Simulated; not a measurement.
# Sr2Mo4As4, r2SCAN: a self-consistent calculation at fixed positions

Program: an electronic-structure code (development build), plane waves with its own PAW datasets. The cell is a known structure type with other elements put in, at an estimated volume. It was generated, and needn't be a real material.

## Input

Lengths are in Å, energies in eV and positions fractional. Keys for the starting density, mixing and convergence are left out.

```yaml
crystal:
  lattice:
    - [1.958634, 3.392452, 0.0]
    - [-1.958634, 3.392452, 0.0]
    - [0.0, 0.0, 17.040999]
  atoms:
    - { symbol: Sr, position: [0.0, 0.0, 0.5] }
    - { symbol: Sr, position: [0.0, 0.0, 0.0] }
    - { symbol: Mo, position: [0.6667, 0.6666, 0.32753] }
    - { symbol: Mo, position: [0.3334, 0.3333, 0.82753] }
    - { symbol: Mo, position: [0.6667, 0.6666, 0.17247] }
    - { symbol: Mo, position: [0.3333, 0.3333, 0.67247] }
    - { symbol: As, position: [0.3333, 0.3334, 0.39116] }
    - { symbol: As, position: [0.6666, 0.6667, 0.89116] }
    - { symbol: As, position: [0.3333, 0.3334, 0.10884] }
    - { symbol: As, position: [0.6667, 0.6667, 0.60884] }
kpoints:
  mp_grid: { grid: [5, 5, 1], shift: [0.0, 0.0, 0.5] }
magnetization:
  spin_polarized: false
scf:
  occupations: { method: fermi_dirac }
  lower_state_search: "off"
hamiltonian:
  pseudopotentials: { kind: paw }
  xc: r2scan
basis:
  ecutwfc: 500
```

## Result

- Free energy: -46438.6678 eV per cell, -4643.8668 eV per atom (its zero depends on the PAW datasets)
- Energy extrapolated to zero smearing: -46438.5544 eV per cell
- Valence electrons: 136
- k-points at the start of the run: 9
- Spin: not polarised

Electrons near each atom are the smooth valence density's integral over a sphere (radii in Å: Sr 1.40, Mo 1.40, As 1.40). The spheres may overlap, only waves up to 11 Å⁻¹ are summed, and the values aren't ionic charges.

| Atom | Electrons |
|---|---|
| Sr 1 | 8.21 |
| Sr 2 | 8.21 |
| Mo 3 | 12.56 |
| Mo 4 | 12.56 |
| Mo 5 | 12.56 |
| Mo 6 | 12.56 |
| As 7 | 14.49 |
| As 8 | 14.49 |
| As 9 | 14.49 |
| As 10 | 14.49 |

Long-wave Fourier components of the smooth valence density, as its integral over the cell times exp(-iG·r), in electrons:

| h k l | d, Å | Re | Im |
|---|---|---|---|
| 0 0 2 | 8.521 | 0.17 | 0.00 |
| 0 0 4 | 4.260 | -46.5 | 0.00 |
| 0 1 0 | 3.393 | -28.5 | 0.00 |
| 1 0 0 | 3.393 | -28.5 | 0.00 |
| 1 1 0 | 3.393 | -28.5 | 0.00 |
| 0 1 1 | 3.327 | 2.40 | 0.02 |
| 0 1 -1 | 3.327 | -2.40 | -0.02 |
| 1 0 1 | 3.327 | 2.40 | -0.01 |
| 1 0 -1 | 3.327 | -2.41 | 0.01 |
| 1 1 1 | 3.327 | -2.40 | -0.01 |
| 1 1 -1 | 3.327 | 2.41 | 0.01 |
| 0 1 2 | 3.152 | 14.7 | 0.00 |
| 0 1 -2 | 3.152 | 14.7 | 0.00 |
| 1 0 2 | 3.152 | 14.7 | -0.01 |

This state isn't known to be the ground state.
